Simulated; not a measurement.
# C2NOH5, PBE: a self-consistent calculation at fixed positions

Program: an electronic-structure code (development build), plane waves with its own PAW datasets. The system is an isolated atom, molecule or cluster in a periodic box.

## Input

Lengths are in Å, energies in eV and positions fractional. Keys for the starting density, mixing and convergence are left out.

```yaml
crystal:
  lattice:
    - [12.125147, 0.0, 0.0]
    - [0.0, 11.405956, 0.0]
    - [0.0, 0.0, 11.459466]
  atoms:
    - { symbol: C, position: [0.59168364, 0.470446205, 0.535939029] }
    - { symbol: "N", position: [0.474662645, 0.512270421, 0.559708621] }
    - { symbol: C, position: [0.423410197, 0.536684857, 0.448034161] }
    - { symbol: O, position: [0.449887113, 0.615988364, 0.382218514] }
    - { symbol: H, position: [0.638765616, 0.523799596, 0.48622385] }
    - { symbol: H, position: [0.580782842, 0.384011636, 0.488984622] }
    - { symbol: H, position: [0.63209798, 0.449301205, 0.617781486] }
    - { symbol: H, position: [0.491110134, 0.593194212, 0.600172502] }
    - { symbol: H, position: [0.361234384, 0.475312606, 0.41900312] }
kpoints:
  mp_grid: { grid: [1, 1, 1], shift: [0.0, 0.0, 0.0] }
magnetization:
  spin_polarized: false
scf:
  occupations: { method: fixed }
  lower_state_search: "off"
hamiltonian:
  pseudopotentials: { kind: paw }
  xc: pbe
basis:
  ecutwfc: 420
```

## Result

- Free energy: -1531.9563 eV per cell, -170.2174 eV per atom (its zero depends on the PAW datasets)
- Valence electrons: 24
- k-points at the start of the run: 1
- Spin: not polarised

Electrons near each atom are the smooth valence density's integral over a sphere (radii in Å: C 1.06, N 1.02, O 0.95, H 0.66). The spheres may overlap, only waves up to 11 Å⁻¹ are summed, and the values aren't ionic charges.

| Atom | Electrons |
|---|---|
| C 1 | 4.65 |
| N 2 | 5.39 |
| C 3 | 5.17 |
| O 4 | 5.91 |
| H 5 | 0.99 |
| H 6 | 0.84 |
| H 7 | 0.88 |
| H 8 | 0.91 |
| H 9 | 0.89 |

Long-wave Fourier components of the smooth valence density, as its integral over the cell times exp(-iG·r), in electrons:

| h k l | d, Å | Re | Im |
|---|---|---|---|
| 1 0 0 | 12.125 | -20.8 | -1.21 |
| 0 0 1 | 11.460 | -20.4 | -2.03 |
| 0 1 0 | 11.406 | -21.0 | 4.10 |
| 1 0 1 | 8.329 | 15.1 | 2.49 |
| 1 0 -1 | 8.329 | 20.2 | -1.18 |
| 1 1 0 | 8.308 | 20.5 | -3.16 |
| 1 -1 0 | 8.308 | 15.8 | 4.83 |
| 0 1 1 | 8.084 | 21.0 | -1.88 |
| 0 1 -1 | 8.084 | 15.2 | -3.91 |
| 1 1 1 | 6.726 | -17.9 | 0.87 |
| 1 1 -1 | 6.726 | -17.0 | 3.99 |
| 1 -1 1 | 6.726 | -9.00 | -3.51 |
| 1 -1 -1 | 6.726 | -18.4 | -3.04 |
| 2 0 0 | 6.063 | 13.2 | 2.87 |

This state isn't known to be the ground state.
